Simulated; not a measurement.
# Ge2Ca4, r2SCAN: a self-consistent calculation at fixed positions

Program: an electronic-structure code (development build), plane waves with its own PAW datasets. The cell matches entry 1535808 of the Crystallography Open Database, at 1.015 times its volume per atom.

## Input

Lengths are in Å, energies in eV and positions fractional. Keys for the starting density, mixing and convergence are left out.

```yaml
crystal:
  lattice:
    - [5.53438159, 0.0, 0.0]
    - [-2.7671908, 4.79291315, 0.0]
    - [0.0, 0.0, 7.20665524]
  atoms:
    - { symbol: Ge, position: [0.3333, 0.6667, 0.276] }
    - { symbol: Ge, position: [0.6666, 0.3333, 0.776] }
    - { symbol: Ca, position: [0.0, 0.0, 0.028] }
    - { symbol: Ca, position: [0.0, 0.0, 0.528] }
    - { symbol: Ca, position: [0.3333, 0.6667, 0.796] }
    - { symbol: Ca, position: [0.6666, 0.3333, 0.296] }
kpoints:
  mp_grid: { grid: [4, 4, 3], shift: [0.0, 0.0, 0.5] }
magnetization:
  spin_polarized: false
scf:
  occupations: { method: fermi_dirac }
  lower_state_search: "off"
hamiltonian:
  pseudopotentials: { kind: paw }
  xc: r2scan
basis:
  ecutwfc: 500
```

## Result

- Free energy: -15895.6562 eV per cell, -2649.2760 eV per atom (its zero depends on the PAW datasets)
- Energy extrapolated to zero smearing: -15895.6430 eV per cell
- Valence electrons: 68
- k-points at the start of the run: 17
- Spin: not polarised

Electrons near each atom are the smooth valence density's integral over a sphere (radii in Å: Ge 1.40, Ca 1.40). The spheres may overlap, only waves up to 11 Å⁻¹ are summed, and the values aren't ionic charges.

| Atom | Electrons |
|---|---|
| Ge 1 | 12.71 |
| Ge 2 | 12.71 |
| Ca 3 | 8.35 |
| Ca 4 | 8.35 |
| Ca 5 | 8.38 |
| Ca 6 | 8.38 |

Long-wave Fourier components of the smooth valence density, as the integral over the cell of the density times exp(-iG·r), in electrons:

| h k l | d, Å | Re | Im |
|---|---|---|---|
| 1 0 0 | 4.793 | -4.61 | -0.01 |
| 1 -1 0 | 4.793 | -4.61 | -0.01 |
| 0 1 0 | 4.793 | -4.60 | 0.00 |
| 1 0 1 | 3.991 | -7.98 | -0.18 |
| 1 0 -1 | 3.991 | 7.98 | -0.17 |
| 1 -1 1 | 3.991 | 7.98 | 0.18 |
| 1 -1 -1 | 3.991 | -7.98 | 0.17 |
| 0 1 1 | 3.991 | 7.98 | 0.18 |
| 0 1 -1 | 3.991 | -7.98 | 0.18 |
| 0 0 2 | 3.603 | -19.0 | 9.45 |
| 1 0 2 | 2.880 | 23.4 | -9.63 |
| 1 0 -2 | 2.880 | 23.4 | 9.64 |
| 1 -1 2 | 2.880 | 23.4 | -9.63 |
| 1 -1 -2 | 2.880 | 23.4 | 9.64 |

This state isn't known to be the ground state.
